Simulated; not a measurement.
# RbSbF6, r2SCAN: a self-consistent calculation at fixed positions

Program: an electronic-structure code (development build), plane waves with its own PAW datasets. The cell is a known structure type with other elements put in, at an estimated volume. It was generated, and needn't be a real material.

## Input

Lengths are in Å, energies in eV and positions fractional. Keys for the starting density, mixing and convergence are left out.

```yaml
crystal:
  lattice:
    - [3.906784, 2.255585, 2.722165]
    - [-3.906784, 2.255585, 2.722165]
    - [0.0, -4.511169, 2.722165]
  atoms:
    - { symbol: Rb, position: [0.5, 0.5, 0.5] }
    - { symbol: Sb, position: [0.0, 0.0, 0.0] }
    - { symbol: F, position: [0.1993, 0.2839, 0.9179] }
    - { symbol: F, position: [0.9179, 0.1993, 0.2839] }
    - { symbol: F, position: [0.2839, 0.9179, 0.1993] }
    - { symbol: F, position: [0.8007, 0.7161, 0.0821] }
    - { symbol: F, position: [0.0821, 0.8007, 0.7161] }
    - { symbol: F, position: [0.7161, 0.0821, 0.8007] }
kpoints:
  mp_grid: { grid: [4, 4, 4], shift: [0.0, 0.0, 0.0] }
magnetization:
  spin_polarized: false
scf:
  occupations: { method: gaussian, width: 0.0137 }
  lower_state_search: "off"
hamiltonian:
  pseudopotentials: { kind: paw }
  xc: r2scan
basis:
  ecutwfc: 500
```

## Result

- Free energy: -14640.3127 eV per cell, -1830.0391 eV per atom (its zero depends on the PAW datasets)
- Energy extrapolated to zero smearing: -14640.3127 eV per cell
- Valence electrons: 66
- k-points at the start of the run: 14
- Spin: not polarised

Electrons near each atom are the smooth valence density's integral over a sphere (radii in Å: Rb 1.40, Sb 1.40, F 0.96). The spheres may overlap, only waves up to 11 Å⁻¹ are summed, and the values aren't ionic charges.

| Atom | Electrons |
|---|---|
| Rb 1 | 7.42 |
| Sb 2 | 14.81 |
| F 3 | 6.80 |
| F 4 | 6.80 |
| F 5 | 6.80 |
| F 6 | 6.80 |
| F 7 | 6.80 |
| F 8 | 6.80 |

Long-wave Fourier components of the smooth valence density, as its integral over the cell times exp(-iG·r), in electrons:

| h k l | d, Å | Re | Im |
|---|---|---|---|
| 0 0 1 | 5.210 | 17.8 | 0.00 |
| 0 1 0 | 5.210 | 17.8 | 0.00 |
| 1 0 0 | 5.210 | 17.8 | 0.00 |
| 0 1 -1 | 3.907 | 15.7 | 0.00 |
| 1 0 -1 | 3.907 | 15.7 | 0.00 |
| 1 -1 0 | 3.907 | 15.7 | 0.00 |
| 1 0 1 | 3.496 | 15.0 | 0.00 |
| 0 1 1 | 3.496 | 15.0 | 0.00 |
| 1 1 0 | 3.496 | 15.0 | 0.00 |
| 1 1 -1 | 3.126 | 11.0 | 0.00 |
| 1 -1 1 | 3.126 | 11.0 | 0.00 |
| 1 -1 -1 | 3.126 | 11.0 | 0.00 |
| 1 1 1 | 2.722 | -21.0 | 0.00 |
| 0 0 2 | 2.605 | -0.99 | 0.00 |

This state isn't known to be the ground state.
